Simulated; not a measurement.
# Sn2S4, a composed functional: a self-consistent calculation at fixed positions

Program: an electronic-structure code (development build), plane waves with its own PAW datasets. The cell is a known structure type with other elements put in, at an estimated volume, with no exact symmetry. It was generated, and needn't be a real material.

## Input

Lengths are in Å, energies in eV and positions fractional. Keys for the starting density, mixing and convergence are left out.

```yaml
crystal:
  lattice:
    - [5.30192066, 2.93976453, 0.05111879]
    - [-1.84467275, 3.07376641, -0.01265722]
    - [3.62198481, -0.06120577, 5.24594939]
  atoms:
    - { symbol: Sn, position: [0.967468, 0.975323, 0.030242] }
    - { symbol: Sn, position: [0.532978, 0.397138, 0.968255] }
    - { symbol: S, position: [0.197879, 0.106312, 0.268751] }
    - { symbol: S, position: [0.718218, 0.523176, 0.284543] }
    - { symbol: S, position: [0.31697, 0.324448, 0.717513] }
    - { symbol: S, position: [0.820324, 0.818312, 0.722144] }
kpoints:
  mp_grid: { grid: [4, 5, 4], shift: [0.0, 0.0, 0.0] }
magnetization:
  spin_polarized: false
scf:
  occupations: { method: gaussian, width: 0.0238 }
  lower_state_search: "off"
hamiltonian:
  pseudopotentials: { kind: paw }
  xc: { exchange: { slater: 0.36, pbe: 0.64 }, correlation: lyp }
basis:
  ecutwfc: 420
```

## Result

- Free energy: -15436.9758 eV per cell, -2572.8293 eV per atom (its zero depends on the PAW datasets)
- Energy extrapolated to zero smearing: -15436.9758 eV per cell
- Valence electrons: 52
- k-points at the start of the run: 42
- Spin: not polarised

Electrons near each atom are the smooth valence density's integral over a sphere (radii in Å: Sn 1.40, S 1.32). The spheres may overlap, only waves up to 11 Å⁻¹ are summed, and the values aren't ionic charges.

| Atom | Electrons |
|---|---|
| Sn 1 | 12.65 |
| Sn 2 | 12.48 |
| S 3 | 5.39 |
| S 4 | 5.59 |
| S 5 | 5.34 |
| S 6 | 5.51 |

Long-wave Fourier components of the smooth valence density, as its integral over the cell times exp(-iG·r), in electrons:

| h k l | d, Å | Re | Im |
|---|---|---|---|
| 1 0 1 | 5.277 | 0.20 | -0.58 |
| 0 0 1 | 5.213 | 18.8 | 0.07 |
| 1 0 0 | 5.200 | 0.65 | 4.54 |
| 0 1 -1 | 3.395 | 2.38 | -1.18 |
| 0 1 0 | 3.381 | 0.93 | -5.44 |
| 1 -1 1 | 3.131 | 9.14 | -3.24 |
| 1 1 0 | 3.039 | 10.9 | 5.25 |
| 1 0 2 | 3.037 | -1.05 | -2.93 |
| 2 0 1 | 3.029 | 10.7 | 0.78 |
| 1 0 -1 | 2.993 | 0.03 | 6.48 |
| 1 -1 2 | 2.702 | 8.13 | -3.47 |
| 1 -1 0 | 2.667 | 18.7 | -8.22 |
| 2 0 2 | 2.639 | 22.0 | -1.05 |
| 1 1 1 | 2.628 | 6.30 | 3.57 |

This state isn't known to be the ground state.
